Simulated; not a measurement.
# Br2I4N2Li12, PBE: a self-consistent calculation at fixed positions

Program: an electronic-structure code (development build), plane waves with its own PAW datasets. The cell is a slab in vacuum. It was generated, and needn't be a real material.

## Input

Lengths are in Å, energies in eV and positions fractional. Keys for the starting density, mixing and convergence are left out.

```yaml
crystal:
  lattice:
    - [6.667506, 0.0, 0.0]
    - [-3.348115, 5.788232, 0.0]
    - [0.0, 0.0, 20.567615]
  atoms:
    - { symbol: Br, position: [0.210954, 0.812957, 0.159977] }
    - { symbol: Br, position: [0.528227, 0.465018, 0.421292] }
    - { symbol: I, position: [0.852138, 0.104768, 0.083921] }
    - { symbol: I, position: [0.171089, 0.78889, 0.351158] }
    - { symbol: I, position: [0.561705, 0.506411, 0.217852] }
    - { symbol: I, position: [0.871908, 0.161474, 0.487568] }
    - { symbol: "N", position: [0.543949, 0.475209, 0.021255] }
    - { symbol: "N", position: [0.88397, 0.156575, 0.284773] }
    - { symbol: Li, position: [0.75929, 0.572278, 0.071549] }
    - { symbol: Li, position: [0.129118, 0.278428, 0.326281] }
    - { symbol: Li, position: [0.965773, 0.991279, 0.235387] }
    - { symbol: Li, position: [0.328248, 0.695588, 0.51599] }
    - { symbol: Li, position: [0.58815, 0.002962, 0.242847] }
    - { symbol: Li, position: [0.982676, 0.667387, 0.511366] }
    - { symbol: Li, position: [0.412572, 0.593102, 0.074468] }
    - { symbol: Li, position: [0.752537, 0.222206, 0.338392] }
    - { symbol: Li, position: [0.986931, 0.404436, 0.237901] }
    - { symbol: Li, position: [0.288102, 0.996243, 0.508156] }
    - { symbol: Li, position: [0.388713, 0.214229, 0.072412] }
    - { symbol: Li, position: [0.705328, 0.892079, 0.342311] }
kpoints:
  mp_grid: { grid: [3, 3, 1], shift: [0.5, 0.5, 0.0] }
magnetization:
  spin_polarized: false
scf:
  occupations: { method: fermi_dirac }
  lower_state_search: "off"
hamiltonian:
  pseudopotentials: { kind: paw }
  xc: pbe
basis:
  ecutwfc: 420
```

## Result

- Free energy: -38850.6043 eV per cell, -1942.5302 eV per atom (its zero depends on the PAW datasets)
- Energy extrapolated to zero smearing: -38850.3946 eV per cell
- Valence electrons: 128
- k-points at the start of the run: 5
- Spin: not polarised

Electrons near each atom are the smooth valence density's integral over a sphere (radii in Å: Br 1.40, I 1.40, N 1.02, Li 1.40). The spheres may overlap, only waves up to 11 Å⁻¹ are summed, and the values aren't ionic charges.

| Atom | Electrons |
|---|---|
| Br 1 | 6.08 |
| Br 2 | 6.05 |
| I 3 | 15.07 |
| I 4 | 15.08 |
| I 5 | 15.11 |
| I 6 | 15.07 |
| N 7 | 4.60 |
| N 8 | 5.06 |
| Li 9 | 3.56 |
| Li 10 | 3.59 |
| Li 11 | 3.22 |
| Li 12 | 2.47 |
| Li 13 | 2.95 |
| Li 14 | 2.50 |
| Li 15 | 3.02 |
| Li 16 | 3.86 |
| Li 17 | 3.31 |
| Li 18 | 2.50 |
| Li 19 | 2.93 |
| Li 20 | 2.87 |

Long-wave Fourier components of the smooth valence density, as its integral over the cell times exp(-iG·r), in electrons:

| h k l | d, Å | Re | Im |
|---|---|---|---|
| 0 0 1 | 20.568 | -11.9 | -73.9 |
| 0 0 2 | 10.284 | 6.45 | -3.57 |
| 0 0 3 | 6.856 | -8.17 | -14.5 |
| 0 1 0 | 5.788 | 4.46 | -7.62 |
| 1 -1 0 | 5.784 | 1.42 | 13.9 |
| 1 0 0 | 5.771 | 8.02 | 15.5 |
| 0 1 1 | 5.572 | -5.16 | -1.81 |
| 0 1 -1 | 5.572 | -8.18 | -3.64 |
| 1 -1 1 | 5.568 | 18.6 | -3.73 |
| 1 -1 -1 | 5.568 | 13.7 | 1.90 |
| 1 0 1 | 5.557 | -7.69 | 6.48 |
| 1 0 -1 | 5.557 | -19.0 | 8.57 |
| 0 0 4 | 5.142 | 13.6 | -15.0 |
| 0 1 2 | 5.044 | 0.67 | -12.4 |

This state isn't known to be the ground state.
